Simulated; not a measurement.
# PbMg2As2, a composed functional with spin-orbit coupling: a self-consistent calculation at fixed positions

Program: an electronic-structure code (development build), plane waves with its own PAW datasets. The cell is a known structure type with other elements put in, at an estimated volume. It was generated, and needn't be a real material.

## Input

Lengths are in Å, energies in eV and positions fractional. Keys for the starting density, mixing and convergence are left out.

```yaml
crystal:
  lattice:
    - [2.187491, 3.788846, 0.0]
    - [-2.187491, 3.788846, 0.0]
    - [0.0, 0.0, 7.187471]
  atoms:
    - { symbol: Pb, position: [0.0, 0.0, 0.0] }
    - { symbol: Mg, position: [0.3333, 0.3334, 0.6342] }
    - { symbol: Mg, position: [0.6667, 0.6666, 0.3658] }
    - { symbol: As, position: [0.3333, 0.3334, 0.2507] }
    - { symbol: As, position: [0.6667, 0.6666, 0.7493] }
kpoints:
  mp_grid: { grid: [3, 3, 2], shift: [0, 0, 0] }
magnetization:
  noncollinear: true
  spin_orbit: true
scf:
  occupations: { method: fermi_dirac }
hamiltonian:
  pseudopotentials: { kind: paw_fr }
  xc: { exchange: pbesol, correlation: pbesol, exx: { coeff: 0.178 } }
basis:
  ecutwfc: 420
```

## Result

The hybrid ran on the mesh above. Its free energy and density were then corrected to a 5×5×3 mesh, by adding the change that a PBEsol run showed between the two meshes.

- Free energy: -25279.1239 eV per cell, -5055.8248 eV per atom (its zero depends on the PAW datasets)
- Valence electrons: 64
- k-points at the start of the run: 8
- Spin: spinor wavefunctions, with every site's spin moment under 0.01 μB

Electrons near each atom are the smooth valence density's integral over a sphere (radii in Å: Pb 1.40, Mg 1.40, As 1.40). The spheres may overlap, only waves up to 11 Å⁻¹ are summed, and the values aren't ionic charges.

| Atom | Electrons |
|---|---|
| Pb 1 | 11.92 |
| Mg 2 | 8.98 |
| Mg 3 | 8.98 |
| As 4 | 14.15 |
| As 5 | 14.15 |

Long-wave Fourier components of the smooth valence density, as its integral over the cell times exp(-iG·r), in electrons:

| h k l | d, Å | Re | Im |
|---|---|---|---|
| 0 0 1 | 7.188 | -0.05 | 0.00 |
| 1 0 0 | 3.789 | -10.2 | 0.00 |
| 1 1 0 | 3.789 | -10.2 | 0.00 |
| 0 1 0 | 3.789 | -10.2 | 0.00 |
| 0 0 2 | 3.594 | -15.5 | 0.00 |
| 1 1 1 | 3.352 | 22.5 | 0.00 |
| 1 1 -1 | 3.352 | 4.06 | 0.00 |
| 1 0 1 | 3.352 | 4.06 | 0.00 |
| 1 0 -1 | 3.352 | 22.5 | 0.00 |
| 0 1 1 | 3.352 | 4.07 | 0.00 |
| 0 1 -1 | 3.352 | 22.5 | 0.00 |
| 1 0 2 | 2.607 | 4.98 | 0.00 |
| 1 0 -2 | 2.607 | 27.4 | 0.00 |
| 1 1 2 | 2.607 | 27.4 | 0.00 |

This state isn't known to be the ground state.
